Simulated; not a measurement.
# ErCo3, PBE: a self-consistent calculation at fixed positions

Program: an electronic-structure code (development build), plane waves with its own PAW datasets. The cell is a known structure type with other elements put in, at an estimated volume. It was generated, and needn't be a real material.

## Input

Lengths are in Å, energies in eV and positions fractional. Keys for the starting density, mixing and convergence are left out.

```yaml
crystal:
  lattice:
    - [3.87130664, 0.0, 0.0]
    - [0.0, 3.87130664, 0.0]
    - [0.0, 0.0, 3.87130664]
  atoms:
    - { symbol: Er, position: [0.0, 0.0, 0.0] }
    - { symbol: Co, position: [0.0, 0.5, 0.5] }
    - { symbol: Co, position: [0.5, 0.0, 0.5] }
    - { symbol: Co, position: [0.5, 0.5, 0.0] }
kpoints:
  mp_grid: { grid: [5, 5, 5], shift: [0.0, 0.0, 0.0] }
magnetization:
  spin_polarized: true
scf:
  occupations: { method: tetrahedron }
hamiltonian:
  pseudopotentials: { kind: paw }
  xc: pbe
basis:
  ecutwfc: 420
```

## Result

- Free energy: -27464.9366 eV per cell, -6866.2341 eV per atom (its zero depends on the PAW datasets)
- Valence electrons: 73
- k-points at the start of the run: 63 (the crystal's symmetry wasn't imposed)
- Spin: collinear
- Total spin moment of the cell: about 6.5 μB

Electrons near each atom are the smooth valence density's integral over a sphere (radii in Å: Er 1.40, Co 1.39). The spheres may overlap, only waves up to 11 Å⁻¹ are summed, and the values aren't ionic charges. The spin moments are the program's own, from other spheres that don't overlap.

| Atom | Electrons | Spin moment, μB |
|---|---|---|
| Er 1 | 20.33 | 2.65 |
| Co 2 | 16.61 | 1.39 |
| Co 3 | 16.61 | 1.39 |
| Co 4 | 16.61 | 1.38 |

Long-wave Fourier components of the smooth valence density, as its integral over the cell times exp(-iG·r), in electrons:

| h k l | d, Å | Re | Im |
|---|---|---|---|
| 0 0 1 | 3.871 | 2.67 | 0.00 |
| 0 1 0 | 3.871 | 2.68 | 0.00 |
| 1 0 0 | 3.871 | 2.68 | 0.00 |
| 0 1 1 | 2.737 | 1.58 | 0.00 |
| 0 1 -1 | 2.737 | 1.58 | 0.00 |
| 1 0 1 | 2.737 | 1.58 | 0.00 |
| 1 0 -1 | 2.737 | 1.58 | 0.00 |
| 1 1 0 | 2.737 | 1.59 | 0.00 |
| 1 -1 0 | 2.737 | 1.58 | 0.00 |
| 1 1 1 | 2.235 | 42.7 | 0.00 |
| 1 1 -1 | 2.235 | 42.7 | 0.00 |
| 1 -1 1 | 2.235 | 42.6 | 0.00 |
| 1 -1 -1 | 2.235 | 42.6 | 0.00 |
| 0 0 2 | 1.936 | 37.5 | 0.00 |

This state isn't known to be the ground state. An open f shell has many self-consistent states, and a run often ends in a higher one.
